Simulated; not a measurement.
# Sc2Fe4, PBE: a self-consistent calculation at fixed positions

Program: an electronic-structure code (development build), plane waves with its own PAW datasets. The cell is strained, with displaced atoms. It was generated, and needn't be a real material.

## Input

Lengths are in Å, energies in eV and positions fractional. Keys for the starting density, mixing and convergence are left out.

```yaml
crystal:
  lattice:
    - [-0.022468, 3.534741, 3.618572]
    - [3.501139, -0.002288, 3.598392]
    - [3.484635, 3.498057, 0.014217]
  atoms:
    - { symbol: Sc, position: [0.001784, 0.977443, 0.029624] }
    - { symbol: Sc, position: [0.255162, 0.25319, 0.251287] }
    - { symbol: Fe, position: [0.624499, 0.615807, 0.612696] }
    - { symbol: Fe, position: [0.120067, 0.640641, 0.639674] }
    - { symbol: Fe, position: [0.619079, 0.644492, 0.11654] }
    - { symbol: Fe, position: [0.660009, 0.107628, 0.61222] }
kpoints:
  mp_grid: { grid: [5, 5, 5], shift: [0.0, 0.5, 0.5] }
magnetization:
  spin_polarized: false
scf:
  occupations: { method: methfessel_paxton, width: 0.2035 }
  lower_state_search: "off"
hamiltonian:
  pseudopotentials: { kind: paw }
  xc: pbe
basis:
  ecutwfc: 420
```

## Result

- Free energy: -22193.9279 eV per cell, -3698.9880 eV per atom (its zero depends on the PAW datasets)
- Energy extrapolated to zero smearing: -22193.9259 eV per cell
- Valence electrons: 86
- k-points at the start of the run: 63
- Spin: not polarised

Electrons near each atom are the smooth valence density's integral over a sphere (radii in Å: Sc 1.40, Fe 1.40). The spheres may overlap, only waves up to 11 Å⁻¹ are summed, and the values aren't ionic charges.

| Atom | Electrons |
|---|---|
| Sc 1 | 9.63 |
| Sc 2 | 9.60 |
| Fe 3 | 15.86 |
| Fe 4 | 15.89 |
| Fe 5 | 15.88 |
| Fe 6 | 15.89 |

Long-wave Fourier components of the smooth valence density, as the integral over the cell of the density times exp(-iG·r), in electrons:

| h k l | d, Å | Re | Im |
|---|---|---|---|
| 1 0 0 | 4.119 | -8.88 | 12.5 |
| 0 1 0 | 4.088 | -8.41 | 14.4 |
| 1 1 1 | 4.083 | -13.6 | -7.85 |
| 0 0 1 | 4.062 | -11.0 | 9.11 |
| 1 1 0 | 3.601 | 1.89 | 1.30 |
| 1 0 1 | 3.517 | -1.23 | -1.03 |
| 0 1 1 | 3.504 | -2.17 | -0.04 |
| 2 1 1 | 2.529 | 10.5 | -3.50 |
| 1 0 -1 | 2.513 | 10.1 | -4.06 |
| 1 2 1 | 2.509 | 10.3 | -6.95 |
| 0 1 -1 | 2.504 | 10.5 | 2.86 |
| 1 -1 0 | 2.496 | 11.0 | 2.16 |
| 1 1 2 | 2.469 | 10.1 | -6.00 |
| 2 1 0 | 2.170 | 16.0 | 20.1 |

This state isn't known to be the ground state. Spin polarisation was switched off, and a magnetic state may lie much lower.
